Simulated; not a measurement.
# BiKO6Li6, a composed functional: a self-consistent calculation at fixed positions

Program: an electronic-structure code (development build), plane waves with its own PAW datasets. The cell is strained, with displaced atoms. It was generated, and needn't be a real material.

## Input

Lengths are in Å, energies in eV and positions fractional. Keys for the starting density, mixing and convergence are left out.

```yaml
crystal:
  lattice:
    - [4.117809, 2.376136, 2.378015]
    - [-4.11737, 2.37514, 2.378251]
    - [-0.000644, -4.754513, 2.381368]
  atoms:
    - { symbol: Bi, position: [0.988369, 0.040147, 0.010234] }
    - { symbol: K, position: [0.473802, 0.473789, 0.530526] }
    - { symbol: O, position: [0.285132, 0.890508, 0.272105] }
    - { symbol: O, position: [0.286324, 0.300854, 0.924173] }
    - { symbol: O, position: [0.898851, 0.264145, 0.281758] }
    - { symbol: O, position: [0.742122, 0.131638, 0.74547] }
    - { symbol: O, position: [0.061949, 0.734174, 0.752024] }
    - { symbol: O, position: [0.711658, 0.751911, 0.087073] }
    - { symbol: Li, position: [0.702088, 0.338275, 0.99137] }
    - { symbol: Li, position: [0.02528, 0.634374, 0.341286] }
    - { symbol: Li, position: [0.35789, 0.024425, 0.685408] }
    - { symbol: Li, position: [0.320367, 0.630405, 0.010933] }
    - { symbol: Li, position: [0.014793, 0.336729, 0.645715] }
    - { symbol: Li, position: [0.621244, 0.994103, 0.285144] }
kpoints:
  mp_grid: { grid: [4, 4, 4], shift: [0.5, 0.5, 0.5] }
magnetization:
  spin_polarized: false
scf:
  occupations: { method: fermi_dirac }
  lower_state_search: "off"
hamiltonian:
  pseudopotentials: { kind: paw }
  xc: { exchange: { slater: 0.82, rpbe: 0.18 }, correlation: pbe }
basis:
  ecutwfc: 420
```

## Result

- Free energy: -18067.2170 eV per cell, -1290.5155 eV per atom (its zero depends on the PAW datasets)
- Energy extrapolated to zero smearing: -18067.2170 eV per cell
- Valence electrons: 78
- k-points at the start of the run: 32
- Spin: not polarised

Electrons near each atom are the smooth valence density's integral over a sphere (radii in Å: Bi 1.40, K 1.40, O 0.95, Li 1.40). The spheres may overlap, only waves up to 11 Å⁻¹ are summed, and the values aren't ionic charges.

| Atom | Electrons |
|---|---|
| Bi 1 | 13.76 |
| K 2 | 7.89 |
| O 3 | 5.65 |
| O 4 | 5.71 |
| O 5 | 5.82 |
| O 6 | 5.80 |
| O 7 | 5.63 |
| O 8 | 5.67 |
| Li 9 | 4.94 |
| Li 10 | 3.75 |
| Li 11 | 3.70 |
| Li 12 | 4.82 |
| Li 13 | 4.28 |
| Li 14 | 4.98 |

Long-wave Fourier components of the smooth valence density, as the integral over the cell of the density times exp(-iG·r), in electrons:

| h k l | d, Å | Re | Im |
|---|---|---|---|
| 0 0 1 | 5.047 | 12.8 | 0.15 |
| 1 0 0 | 5.044 | 9.74 | 0.30 |
| 0 1 0 | 5.044 | 8.53 | -4.93 |
| 1 -1 0 | 4.118 | 4.46 | 5.05 |
| 1 0 -1 | 4.117 | 7.56 | 2.08 |
| 0 1 -1 | 4.116 | 5.88 | 2.44 |
| 0 1 1 | 3.192 | 13.9 | -2.97 |
| 1 0 1 | 3.192 | 10.3 | 2.12 |
| 1 -1 -1 | 3.191 | 8.89 | 1.75 |
| 1 1 0 | 3.190 | 12.4 | 1.40 |
| 1 -1 1 | 3.190 | 14.9 | 6.11 |
| 1 1 -1 | 3.188 | 13.7 | -1.34 |
| 0 0 2 | 2.523 | -1.56 | -0.76 |
| 1 0 -2 | 2.522 | -9.52 | -3.65 |

This state isn't known to be the ground state.
